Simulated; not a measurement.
# NdCuV3, PBE: a self-consistent calculation at fixed positions

Program: an electronic-structure code (development build), plane waves with its own PAW datasets. The cell is a known structure type with other elements put in, at an estimated volume. It was generated, and needn't be a real material.

## Input

Lengths are in Å, energies in eV and positions fractional. Keys for the starting density, mixing and convergence are left out.

```yaml
crystal:
  lattice:
    - [0.0, 3.9689285, 0.0]
    - [3.9689285, 0.0, 0.0]
    - [1.98446425, 1.98446425, -4.91436391]
  atoms:
    - { symbol: Nd, position: [0.5691, 0.5691, 0.8618] }
    - { symbol: Cu, position: [0.1845, 0.1845, 0.631] }
    - { symbol: V, position: [0.9572, 0.9572, 0.0856] }
    - { symbol: V, position: [0.8195, 0.3195, 0.361] }
    - { symbol: V, position: [0.3195, 0.8195, 0.361] }
kpoints:
  mp_grid: { grid: [5, 5, 4], shift: [0.5, 0.5, 0.5] }
magnetization:
  spin_polarized: true
scf:
  occupations: { method: fermi_dirac }
hamiltonian:
  pseudopotentials: { kind: paw }
  xc: pbe
basis:
  ecutwfc: 420
```

## Result

- Free energy: -22691.2611 eV per cell, -4538.2522 eV per atom (its zero depends on the PAW datasets)
- Energy extrapolated to zero smearing: -22691.1352 eV per cell
- Valence electrons: 72
- k-points at the start of the run: 30
- Spin: collinear
- Total spin moment of the cell: about 3.1 μB

Electrons near each atom are the smooth valence density's integral over a sphere (radii in Å: Nd 1.40, Cu 1.40, V 1.40). The spheres may overlap, only waves up to 11 Å⁻¹ are summed, and the values aren't ionic charges. The spin moments are the program's own, from other spheres that don't overlap.

| Atom | Electrons | Spin moment, μB |
|---|---|---|
| Nd 1 | 11.73 | 3.07 |
| Cu 2 | 19.17 | 0.01 |
| V 3 | 12.80 | -0.15 |
| V 4 | 12.52 | 0.01 |
| V 5 | 12.52 | 0.01 |

Long-wave Fourier components of the smooth valence density, as its integral over the cell times exp(-iG·r), in electrons:

| h k l | d, Å | Re | Im |
|---|---|---|---|
| 0 0 1 | 4.914 | -9.53 | -1.92 |
| 0 1 0 | 3.680 | 8.05 | -8.41 |
| 0 1 1 | 3.680 | 8.05 | 8.41 |
| 1 0 0 | 3.680 | 8.05 | -8.41 |
| 1 0 1 | 3.680 | 8.05 | 8.41 |
| 1 1 1 | 2.807 | 12.2 | 0.00 |
| 1 -1 0 | 2.807 | 12.2 | 0.00 |
| 0 1 2 | 2.527 | -8.89 | -14.6 |
| 0 1 -1 | 2.527 | -8.89 | 14.6 |
| 1 0 2 | 2.527 | -8.89 | -14.6 |
| 1 0 -1 | 2.527 | -8.89 | 14.6 |
| 0 0 2 | 2.457 | -1.10 | -0.60 |
| 1 1 0 | 2.437 | 9.22 | -20.3 |
| 1 1 2 | 2.437 | 9.22 | 20.3 |

This state isn't known to be the ground state. An open f shell has many self-consistent states, and a run often ends in a higher one.
